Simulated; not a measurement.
# LaFeGe3, a composed functional +U: a self-consistent calculation at fixed positions

Program: an electronic-structure code (development build), plane waves with its own PAW datasets. The cell matches entry 2204979 of the Crystallography Open Database, at 1.048 times its volume per atom.

## Input

Lengths are in Å, energies in eV and positions fractional. Keys for the starting density, mixing and convergence are left out.

```yaml
crystal:
  lattice:
    - [0.0, 4.434235, 0.0]
    - [4.434235, 0.0, 0.0]
    - [2.217118, 2.217118, -5.06423]
  atoms:
    - { symbol: La, position: [0.0, 0.0, 0.0] }
    - { symbol: Fe, position: [0.6636, 0.6636, 0.6728] }
    - { symbol: Ge, position: [0.43307, 0.43307, 0.13386] }
    - { symbol: Ge, position: [0.75686, 0.25686, 0.48628] }
    - { symbol: Ge, position: [0.25686, 0.75686, 0.48628] }
kpoints:
  mp_grid: { grid: [5, 5, 4], shift: [0.5, 0.5, 0.5] }
magnetization:
  spin_polarized: false
scf:
  occupations: { method: cold, width: 0.0197 }
  lower_state_search: "off"
hamiltonian:
  pseudopotentials: { kind: paw }
  xc: { exchange: b88, correlation: pbe }
  hubbard:
    projectors: all-electron-ortho-atomic
    sites: [{ species: Fe, l: d, u: 6.63, j: 0.96 }]
basis:
  ecutwfc: 420
```

## Result

- Free energy: -23674.6189 eV per cell, -4734.9238 eV per atom (its zero depends on the PAW datasets)
- Energy extrapolated to zero smearing: -23674.6189 eV per cell
- Valence electrons: 69
- k-points at the start of the run: 30
- Spin: not polarised

Electrons near each atom are the smooth valence density's integral over a sphere (radii in Å: La 1.40, Fe 1.40, Ge 1.40). The spheres may overlap, only waves up to 11 Å⁻¹ are summed, and the values aren't ionic charges.

| Atom | Electrons |
|---|---|
| La 1 | 8.21 |
| Fe 2 | 16.00 |
| Ge 3 | 12.95 |
| Ge 4 | 12.98 |
| Ge 5 | 12.98 |

Eigenvalues of the Hubbard occupation matrices (for one spin):

- Fe 2 3d: 0.59 0.62 0.76 0.78 0.87

Long-wave Fourier components of the smooth valence density, as its integral over the cell times exp(-iG·r), in electrons:

| h k l | d, Å | Re | Im |
|---|---|---|---|
| 0 0 1 | 5.064 | -15.1 | 1.51 |
| 0 1 0 | 4.062 | -11.1 | 6.89 |
| 1 0 0 | 4.062 | -11.1 | 6.89 |
| 0 1 1 | 4.062 | -11.1 | -6.88 |
| 1 0 1 | 4.062 | -11.1 | -6.88 |
| 1 1 1 | 3.135 | 6.16 | 0.00 |
| 1 -1 0 | 3.135 | 6.18 | 0.00 |
| 0 1 -1 | 2.686 | 11.2 | -8.00 |
| 1 0 -1 | 2.686 | 11.2 | -8.00 |
| 0 1 2 | 2.686 | 11.2 | 8.00 |
| 1 0 2 | 2.686 | 11.2 | 8.00 |
| 1 1 0 | 2.666 | 22.1 | -4.28 |
| 1 1 2 | 2.666 | 22.0 | 4.28 |
| 1 -1 1 | 2.666 | 22.0 | 4.31 |

This state isn't known to be the ground state.
